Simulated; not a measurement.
# TlC, Hartree-Fock: a self-consistent calculation at fixed positions

Program: an electronic-structure code (development build), plane waves with its own PAW datasets. The cell is strained, with displaced atoms. It was generated, and needn't be a real material.

## Input

Lengths are in Å, energies in eV and positions fractional. Keys for the starting density, mixing and convergence are left out.

```yaml
crystal:
  lattice:
    - [4.089658, -0.013274, 0.002878]
    - [-0.013274, 4.086806, -0.008363]
    - [0.002878, -0.008363, 4.099486]
  atoms:
    - { symbol: Tl, position: [0.021818, 0.990129, 0.010641] }
    - { symbol: C, position: [0.503547, 0.51257, 0.506377] }
kpoints:
  mp_grid: { grid: [3, 3, 3], shift: [0, 0, 0] }
magnetization:
  spin_polarized: false
scf:
  occupations: { method: fermi_dirac, width: 0.0824 }
hamiltonian:
  pseudopotentials: { kind: paw }
  xc: hf
basis:
  ecutwfc: 420
```

## Result

The hybrid ran on the mesh above. Its free energy and density were then corrected to a 5×5×5 mesh, by adding the change that a PBE run showed between the two meshes.

- Free energy: -11547.3120 eV per cell, -5773.6560 eV per atom (its zero depends on the PAW datasets)
- Valence electrons: 17
- k-points at the start of the run: 14
- Spin: not polarised

Electrons near each atom are the smooth valence density's integral over a sphere (radii in Å: Tl 1.40, C 1.06). The spheres may overlap, only waves up to 11 Å⁻¹ are summed, and the values aren't ionic charges.

| Atom | Electrons |
|---|---|
| Tl 1 | 11.02 |
| C 2 | 2.78 |

Long-wave Fourier components of the smooth valence density, as its integral over the cell times exp(-iG·r), in electrons:

| h k l | d, Å | Re | Im |
|---|---|---|---|
| 0 0 1 | 4.099 | 6.10 | -0.48 |
| 1 0 0 | 4.090 | 6.01 | -1.15 |
| 0 1 0 | 4.087 | 6.09 | 0.77 |
| 1 -1 0 | 2.900 | 8.41 | -1.21 |
| 0 1 -1 | 2.900 | 8.45 | 0.78 |
| 1 0 1 | 2.897 | 8.35 | -1.46 |
| 1 0 -1 | 2.893 | 8.58 | -0.43 |
| 0 1 1 | 2.888 | 8.55 | -0.27 |
| 1 1 0 | 2.881 | 8.52 | -0.69 |
| 1 -1 1 | 2.372 | 3.84 | -1.38 |
| 1 -1 -1 | 2.363 | 3.78 | -0.81 |
| 1 1 -1 | 2.360 | 3.84 | 0.04 |
| 1 1 1 | 2.355 | 3.80 | -0.54 |
| 0 0 2 | 2.050 | 5.02 | -0.62 |

This state isn't known to be the ground state.
